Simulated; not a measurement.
# C4NH11, r2SCAN: a self-consistent calculation at fixed positions

Program: an electronic-structure code (development build), plane waves with its own PAW datasets. The system is an isolated atom, molecule or cluster in a periodic box.

## Input

Lengths are in Å, energies in eV and positions fractional. Keys for the starting density, mixing and convergence are left out.

```yaml
crystal:
  lattice:
    - [10.993292, 0.0, 0.0]
    - [0.0, 11.625696, 0.0]
    - [0.0, 0.0, 12.444105]
  atoms:
    - { symbol: C, position: [0.536485388, 0.537002348, 0.424585934] }
    - { symbol: C, position: [0.550904947, 0.496097804, 0.535955611] }
    - { symbol: "N", position: [0.49227108, 0.377620898, 0.542067576] }
    - { symbol: C, position: [0.411424862, 0.544375985, 0.384545371] }
    - { symbol: C, position: [0.486540743, 0.590409222, 0.614269358] }
    - { symbol: H, position: [0.587240587, 0.486627547, 0.373377748] }
    - { symbol: H, position: [0.575654839, 0.623552214, 0.418591707] }
    - { symbol: H, position: [0.647396279, 0.504709907, 0.56141204] }
    - { symbol: H, position: [0.533970771, 0.333423113, 0.492136052] }
    - { symbol: H, position: [0.398218034, 0.389573621, 0.531871593] }
    - { symbol: H, position: [0.401721982, 0.590616544, 0.311494937] }
    - { symbol: H, position: [0.373270149, 0.466111493, 0.378545996] }
    - { symbol: H, position: [0.352603721, 0.583782464, 0.449281863] }
    - { symbol: H, position: [0.510902801, 0.557527947, 0.688505063] }
    - { symbol: H, position: [0.505000498, 0.666576887, 0.587551919] }
    - { symbol: H, position: [0.394122511, 0.559742083, 0.609475666] }
kpoints:
  mp_grid: { grid: [1, 1, 1], shift: [0.0, 0.0, 0.0] }
magnetization:
  spin_polarized: false
scf:
  occupations: { method: fermi_dirac }
  lower_state_search: "off"
hamiltonian:
  pseudopotentials: { kind: paw }
  xc: r2scan
basis:
  ecutwfc: 500
```

## Result

- Free energy: -1567.7624 eV per cell, -97.9851 eV per atom (its zero depends on the PAW datasets)
- Energy extrapolated to zero smearing: -1567.7624 eV per cell
- Valence electrons: 32
- k-points at the start of the run: 1
- Spin: not polarised

Electrons near each atom are the smooth valence density's integral over a sphere (radii in Å: C 1.06, N 1.02, H 0.66). The spheres may overlap, only waves up to 11 Å⁻¹ are summed, and the values aren't ionic charges.

| Atom | Electrons |
|---|---|
| C 1 | 4.92 |
| C 2 | 4.60 |
| N 3 | 5.48 |
| C 4 | 4.83 |
| C 5 | 4.75 |
| H 6 | 0.98 |
| H 7 | 0.89 |
| H 8 | 0.87 |
| H 9 | 1.15 |
| H 10 | 0.90 |
| H 11 | 0.92 |
| H 12 | 1.01 |
| H 13 | 0.84 |
| H 14 | 0.95 |
| H 15 | 1.04 |
| H 16 | 0.90 |

Long-wave Fourier components of the smooth valence density, as its integral over the cell times exp(-iG·r), in electrons:

| h k l | d, Å | Re | Im |
|---|---|---|---|
| 0 0 1 | 12.444 | -26.0 | -0.06 |
| 0 1 0 | 11.626 | -26.8 | 2.03 |
| 1 0 0 | 10.993 | -28.1 | -1.69 |
| 0 1 1 | 8.495 | 22.3 | 0.26 |
| 0 1 -1 | 8.495 | 21.1 | -1.28 |
| 1 0 1 | 8.239 | 21.5 | 0.12 |
| 1 0 -1 | 8.239 | 24.4 | 1.43 |
| 1 1 0 | 7.988 | 24.0 | -0.17 |
| 1 -1 0 | 7.988 | 22.8 | 2.82 |
| 1 1 1 | 6.722 | -18.3 | -0.80 |
| 1 1 -1 | 6.722 | -20.3 | 0.05 |
| 1 -1 1 | 6.722 | -16.9 | -0.48 |
| 1 -1 -1 | 6.722 | -20.4 | -0.89 |
| 0 0 2 | 6.222 | 12.8 | -0.52 |

This state isn't known to be the ground state.
